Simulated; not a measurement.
# CoGaCu2Se4, BLYP: a self-consistent calculation at fixed positions

Program: an electronic-structure code (development build), plane waves with its own PAW datasets. The cell is a known structure type with other elements put in, at an estimated volume. It was generated, and needn't be a real material.

## Input

Lengths are in Å, energies in eV and positions fractional. Keys for the starting density, mixing and convergence are left out.

```yaml
crystal:
  lattice:
    - [0.0, 5.575018, 0.0]
    - [5.575018, 0.0, 0.0]
    - [2.787509, 2.787509, -5.46234]
  atoms:
    - { symbol: Co, position: [0.0, 0.0, 0.0] }
    - { symbol: Ga, position: [0.5, 0.5, 0.0] }
    - { symbol: Cu, position: [0.75, 0.25, 0.5] }
    - { symbol: Cu, position: [0.25, 0.75, 0.5] }
    - { symbol: Se, position: [0.3931, 0.3931, 0.7534] }
    - { symbol: Se, position: [0.6069, 0.1465, 0.2466] }
    - { symbol: Se, position: [0.8535, 0.8535, 0.7534] }
    - { symbol: Se, position: [0.1465, 0.6069, 0.2466] }
kpoints:
  mp_grid: { grid: [4, 4, 4], shift: [0.0, 0.0, 0.5] }
magnetization:
  spin_polarized: false
scf:
  occupations: { method: fermi_dirac }
  lower_state_search: "off"
hamiltonian:
  pseudopotentials: { kind: paw }
  xc: blyp
basis:
  ecutwfc: 420
```

## Result

- Free energy: -44117.3799 eV per cell, -5514.6725 eV per atom (its zero depends on the PAW datasets)
- Energy extrapolated to zero smearing: -44117.2468 eV per cell
- Valence electrons: 132
- k-points at the start of the run: 11
- Spin: not polarised

Electrons near each atom are the smooth valence density's integral over a sphere (radii in Å: Co 1.39, Ga 1.40, Cu 1.40, Se 1.40). The spheres may overlap, only waves up to 11 Å⁻¹ are summed, and the values aren't ionic charges.

| Atom | Electrons |
|---|---|
| Co 1 | 16.26 |
| Ga 2 | 12.69 |
| Cu 3 | 18.59 |
| Cu 4 | 18.59 |
| Se 5 | 15.20 |
| Se 6 | 15.20 |
| Se 7 | 15.20 |
| Se 8 | 15.20 |

Long-wave Fourier components of the smooth valence density, as its integral over the cell times exp(-iG·r), in electrons:

| h k l | d, Å | Re | Im |
|---|---|---|---|
| 0 0 1 | 5.462 | -6.82 | 0.00 |
| 0 1 0 | 4.966 | -0.90 | 0.00 |
| 0 1 1 | 4.966 | -0.90 | 0.00 |
| 1 0 0 | 4.966 | -0.90 | 0.00 |
| 1 0 1 | 4.966 | -0.90 | 0.00 |
| 1 1 1 | 3.942 | -7.16 | 0.00 |
| 1 -1 0 | 3.942 | -7.16 | 0.00 |
| 1 1 0 | 3.197 | 52.3 | 44.6 |
| 1 1 2 | 3.197 | 52.3 | -44.6 |
| 1 -1 1 | 3.197 | 52.3 | 44.6 |
| 1 -1 -1 | 3.197 | 52.3 | -44.6 |
| 0 1 2 | 3.049 | 7.28 | 0.00 |
| 0 1 -1 | 3.049 | 7.28 | 0.00 |
| 1 0 2 | 3.049 | 7.28 | 0.00 |

This state isn't known to be the ground state.
